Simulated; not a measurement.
# Ca3Li3F3, a composed functional: a self-consistent calculation at fixed positions

Program: an electronic-structure code (development build), plane waves with its own PAW datasets. The cell is a known structure type with other elements put in, then strained and with its atoms displaced. It was generated, and needn't be a real material.

## Input

Lengths are in Å, energies in eV and positions fractional. Keys for the starting density, mixing and convergence are left out.

```yaml
crystal:
  lattice:
    - [2.105383, 3.661726, 0.022568]
    - [-2.200859, 3.716849, 0.01711]
    - [0.012159, 0.051035, 9.774042]
  atoms:
    - { symbol: Ca, position: [0.003229, 0.990896, 0.317384] }
    - { symbol: Ca, position: [0.041253, 0.012933, 0.651743] }
    - { symbol: Ca, position: [0.00479, 0.962009, 0.007857] }
    - { symbol: Li, position: [0.716841, 0.68073, 0.216963] }
    - { symbol: Li, position: [0.668546, 0.701535, 0.782886] }
    - { symbol: Li, position: [0.349683, 0.308906, 0.486206] }
    - { symbol: F, position: [0.360982, 0.3484, 0.153841] }
    - { symbol: F, position: [0.3151, 0.34508, 0.842323] }
    - { symbol: F, position: [0.740612, 0.583413, 0.486666] }
kpoints:
  mp_grid: { grid: [5, 5, 2], shift: [0.5, 0.0, 0.0] }
magnetization:
  spin_polarized: false
scf:
  occupations: { method: fermi_dirac, width: 0.079 }
  lower_state_search: "off"
hamiltonian:
  pseudopotentials: { kind: paw }
  xc: { exchange: r2scan, correlation: pbesol }
basis:
  ecutwfc: 500
```

## Result

- Free energy: -8524.0894 eV per cell, -947.1210 eV per atom (its zero depends on the PAW datasets)
- Energy extrapolated to zero smearing: -8524.0257 eV per cell
- Valence electrons: 60
- k-points at the start of the run: 26
- Spin: not polarised

Electrons near each atom are the smooth valence density's integral over a sphere (radii in Å: Ca 1.40, Li 1.40, F 0.96). The spheres may overlap, only waves up to 11 Å⁻¹ are summed, and the values aren't ionic charges.

| Atom | Electrons |
|---|---|
| Ca 1 | 8.54 |
| Ca 2 | 8.46 |
| Ca 3 | 8.37 |
| Li 4 | 2.68 |
| Li 5 | 2.56 |
| Li 6 | 2.74 |
| F 7 | 6.68 |
| F 8 | 6.67 |
| F 9 | 6.68 |

Long-wave Fourier components of the smooth valence density, as its integral over the cell times exp(-iG·r), in electrons:

| h k l | d, Å | Re | Im |
|---|---|---|---|
| 0 0 1 | 9.774 | -0.71 | -2.07 |
| 0 0 2 | 4.887 | -0.26 | -0.91 |
| 0 1 0 | 3.761 | 5.26 | -3.67 |
| 1 1 0 | 3.688 | 7.10 | 4.08 |
| 1 0 0 | 3.677 | 9.62 | -4.08 |
| 0 1 1 | 3.513 | 2.41 | -4.18 |
| 0 1 -1 | 3.506 | 0.45 | -3.75 |
| 1 1 1 | 3.463 | 3.01 | 9.24 |
| 1 0 1 | 3.450 | 0.52 | -8.48 |
| 1 1 -1 | 3.439 | -1.66 | 13.3 |
| 1 0 -1 | 3.433 | -4.48 | -7.78 |
| 0 0 3 | 3.258 | -3.34 | 0.14 |
| 0 1 2 | 2.985 | -2.72 | 0.51 |
| 0 1 -2 | 2.976 | -1.35 | 4.99 |

This state isn't known to be the ground state.
